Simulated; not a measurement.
# Pd2Pb4, a composed functional: a self-consistent calculation at fixed positions

Program: an electronic-structure code (development build), plane waves with its own PAW datasets. The cell is strained, with displaced atoms. It was generated, and needn't be a real material.

## Input

Lengths are in Å, energies in eV and positions fractional. Keys for the starting density, mixing and convergence are left out.

```yaml
crystal:
  lattice:
    - [-3.396941, 3.397612, 2.905169]
    - [3.374837, -3.315162, 2.782349]
    - [3.3321, 3.250321, -2.808314]
  atoms:
    - { symbol: Pd, position: [0.275257, 0.247571, 0.044057] }
    - { symbol: Pd, position: [0.670556, 0.694582, 0.952433] }
    - { symbol: Pb, position: [0.62968, 0.101645, 0.821806] }
    - { symbol: Pb, position: [0.129503, 0.331573, 0.51667] }
    - { symbol: Pb, position: [0.366861, 0.835465, 0.174556] }
    - { symbol: Pb, position: [0.783802, 0.616462, 0.422094] }
kpoints:
  mp_grid: { grid: [4, 4, 4], shift: [0.0, 0.0, 0.5] }
magnetization:
  spin_polarized: false
scf:
  occupations: { method: fermi_dirac }
  lower_state_search: "off"
hamiltonian:
  pseudopotentials: { kind: paw }
  xc: { exchange: slater, correlation: none }
basis:
  ecutwfc: 420
```

## Result

- Free energy: -58921.5911 eV per cell, -9820.2652 eV per atom (its zero depends on the PAW datasets)
- Energy extrapolated to zero smearing: -58921.5524 eV per cell
- Valence electrons: 92
- k-points at the start of the run: 32
- Spin: not polarised

Electrons near each atom are the smooth valence density's integral over a sphere (radii in Å: Pd 1.40, Pb 1.40). The spheres may overlap, only waves up to 11 Å⁻¹ are summed, and the values aren't ionic charges.

| Atom | Electrons |
|---|---|
| Pd 1 | 17.53 |
| Pd 2 | 17.55 |
| Pb 3 | 12.16 |
| Pb 4 | 12.15 |
| Pb 5 | 12.19 |
| Pb 6 | 12.28 |

Long-wave Fourier components of the smooth valence density, as the integral over the cell of the density times exp(-iG·r), in electrons:

| h k l | d, Å | Re | Im |
|---|---|---|---|
| 1 -1 0 | 4.766 | 17.2 | 4.48 |
| 0 0 1 | 4.675 | 18.2 | -3.41 |
| 1 0 0 | 4.383 | -13.9 | 0.78 |
| 1 0 -1 | 4.352 | -8.14 | -1.33 |
| 0 1 0 | 4.321 | -3.90 | -0.27 |
| 0 1 -1 | 4.260 | 3.65 | -0.95 |
| 1 -1 -1 | 3.353 | 15.7 | 1.12 |
| 1 -1 1 | 3.322 | 5.31 | -1.93 |
| 1 1 -1 | 2.843 | 5.92 | -1.34 |
| 2 -1 -1 | 2.687 | -20.8 | -2.11 |
| 2 -1 0 | 2.686 | 11.1 | 1.68 |
| 1 0 1 | 2.646 | -26.5 | -3.51 |
| 1 -2 0 | 2.643 | -20.4 | 3.87 |
| 0 1 1 | 2.640 | 13.1 | 4.53 |

This state isn't known to be the ground state.
